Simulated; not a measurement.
# O2S6Na6P2, r2SCAN: a self-consistent calculation at fixed positions

Program: an electronic-structure code (development build), plane waves with its own PAW datasets. The cell matches entry 1533013 of the Crystallography Open Database, at 1.030 times its volume per atom.

## Input

Lengths are in Å, energies in eV and positions fractional. Keys for the starting density, mixing and convergence are left out.

```yaml
crystal:
  lattice:
    - [4.802096, 5.830024, 0.0]
    - [4.802096, -5.830024, 0.0]
    - [0.0, 0.0, -5.990742]
  atoms:
    - { symbol: O, position: [0.803, 0.197, 0.3886] }
    - { symbol: O, position: [0.197, 0.803, 0.8886] }
    - { symbol: S, position: [0.6191, 0.3809, 0.7279] }
    - { symbol: S, position: [0.3809, 0.6191, 0.2279] }
    - { symbol: Na, position: [0.315, 0.0834, 0.7505] }
    - { symbol: Na, position: [0.685, 0.9166, 0.2505] }
    - { symbol: Na, position: [0.9166, 0.685, 0.7505] }
    - { symbol: Na, position: [0.0834, 0.315, 0.2505] }
    - { symbol: S, position: [0.6894, 0.9548, 0.7747] }
    - { symbol: S, position: [0.3106, 0.0452, 0.2747] }
    - { symbol: S, position: [0.0452, 0.3106, 0.7747] }
    - { symbol: S, position: [0.9548, 0.6894, 0.2747] }
    - { symbol: P, position: [0.794, 0.206, 0.645] }
    - { symbol: P, position: [0.206, 0.794, 0.145] }
    - { symbol: Na, position: [0.3684, 0.6316, 0.7062] }
    - { symbol: Na, position: [0.6316, 0.3684, 0.2062] }
kpoints:
  mp_grid: { grid: [3, 3, 3], shift: [0.5, 0.5, 0.0] }
magnetization:
  spin_polarized: false
scf:
  occupations: { method: fermi_dirac, width: 0.0135 }
  lower_state_search: "off"
hamiltonian:
  pseudopotentials: { kind: paw }
  xc: r2scan
basis:
  ecutwfc: 500
```

## Result

- Free energy: -17039.3184 eV per cell, -1064.9574 eV per atom (its zero depends on the PAW datasets)
- Energy extrapolated to zero smearing: -17039.3184 eV per cell
- Valence electrons: 112
- k-points at the start of the run: 8
- Spin: not polarised

Electrons near each atom are the smooth valence density's integral over a sphere (radii in Å: O 0.95, S 1.32, Na 1.40, P 1.39). The spheres may overlap, only waves up to 11 Å⁻¹ are summed, and the values aren't ionic charges.

| Atom | Electrons |
|---|---|
| O 1 | 5.91 |
| O 2 | 5.91 |
| S 3 | 5.46 |
| S 4 | 5.46 |
| Na 5 | 8.27 |
| Na 6 | 8.27 |
| Na 7 | 8.27 |
| Na 8 | 8.27 |
| S 9 | 5.46 |
| S 10 | 5.46 |
| S 11 | 5.46 |
| S 12 | 5.46 |
| P 13 | 6.49 |
| P 14 | 6.49 |
| Na 15 | 8.24 |
| Na 16 | 8.24 |

Long-wave Fourier components of the smooth valence density, as the integral over the cell of the density times exp(-iG·r), in electrons:

| h k l | d, Å | Re | Im |
|---|---|---|---|
| 0 1 0 | 7.413 | 1.10 | 0.00 |
| 1 0 0 | 7.413 | 1.10 | 0.00 |
| 1 -1 0 | 5.830 | -13.9 | 0.00 |
| 1 1 0 | 4.802 | 5.61 | 0.00 |
| 0 1 1 | 4.660 | -7.71 | 8.29 |
| 0 1 -1 | 4.660 | 7.71 | 8.29 |
| 1 0 1 | 4.660 | 7.71 | -8.29 |
| 1 0 -1 | 4.660 | -7.71 | -8.29 |
| 1 -1 1 | 4.178 | 9.55 | -7.29 |
| 1 -1 -1 | 4.178 | -9.55 | -7.29 |
| 0 2 0 | 3.707 | -14.2 | 0.00 |
| 2 0 0 | 3.707 | -14.2 | 0.00 |
| 1 -2 0 | 3.603 | -5.92 | 0.00 |
| 2 -1 0 | 3.603 | -5.92 | 0.00 |

This state isn't known to be the ground state.
